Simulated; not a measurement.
# MoHg, r2SCAN: a self-consistent calculation at fixed positions

Program: an electronic-structure code (development build), plane waves with its own PAW datasets. The cell is a known structure type with other elements put in, then strained and with its atoms displaced. It was generated, and needn't be a real material.

## Input

Lengths are in Å, energies in eV and positions fractional. Keys for the starting density, mixing and convergence are left out.

```yaml
crystal:
  lattice:
    - [-0.001082, 2.519082, 2.513388]
    - [2.520712, -0.001967, 2.514274]
    - [2.520712, 2.519968, -0.001967]
  atoms:
    - { symbol: Mo, position: [0.573749, 0.470511, 0.441773] }
    - { symbol: Hg, position: [0.937036, 0.99038, 0.005969] }
kpoints:
  mp_grid: { grid: [6, 6, 6], shift: [0.0, 0.5, 0.5] }
magnetization:
  spin_polarized: false
scf:
  occupations: { method: fermi_dirac }
  lower_state_search: "off"
hamiltonian:
  pseudopotentials: { kind: paw }
  xc: r2scan
basis:
  ecutwfc: 500
```

## Result

- Free energy: -18789.7613 eV per cell, -9394.8807 eV per atom (its zero depends on the PAW datasets)
- Energy extrapolated to zero smearing: -18789.7306 eV per cell
- Valence electrons: 34
- k-points at the start of the run: 108
- Spin: not polarised

Electrons near each atom are the smooth valence density's integral over a sphere (radii in Å: Mo 1.40, Hg 1.40). The spheres may overlap, only waves up to 11 Å⁻¹ are summed, and the values aren't ionic charges.

| Atom | Electrons |
|---|---|
| Mo 1 | 13.28 |
| Hg 2 | 19.61 |

Long-wave Fourier components of the smooth valence density, as its integral over the cell times exp(-iG·r), in electrons:

| h k l | d, Å | Re | Im |
|---|---|---|---|
| 0 0 1 | 2.910 | 5.15 | -3.15 |
| 0 1 0 | 2.910 | 4.76 | -0.65 |
| 1 0 0 | 2.908 | 4.52 | 8.06 |
| 1 1 1 | 2.907 | 3.63 | 4.29 |
| 0 1 1 | 2.521 | 15.8 | 3.52 |
| 1 0 1 | 2.521 | 16.1 | 3.07 |
| 1 1 0 | 2.515 | 15.4 | 2.90 |
| 1 -1 0 | 1.783 | 8.70 | -0.04 |
| 1 1 2 | 1.782 | 8.96 | 3.86 |
| 0 1 -1 | 1.781 | 9.65 | 0.00 |
| 1 0 -1 | 1.781 | 8.01 | 0.08 |
| 1 2 1 | 1.780 | 8.88 | 3.82 |
| 2 1 1 | 1.779 | 7.50 | 3.28 |
| 1 -1 1 | 1.520 | 1.99 | 1.92 |

This state isn't known to be the ground state.
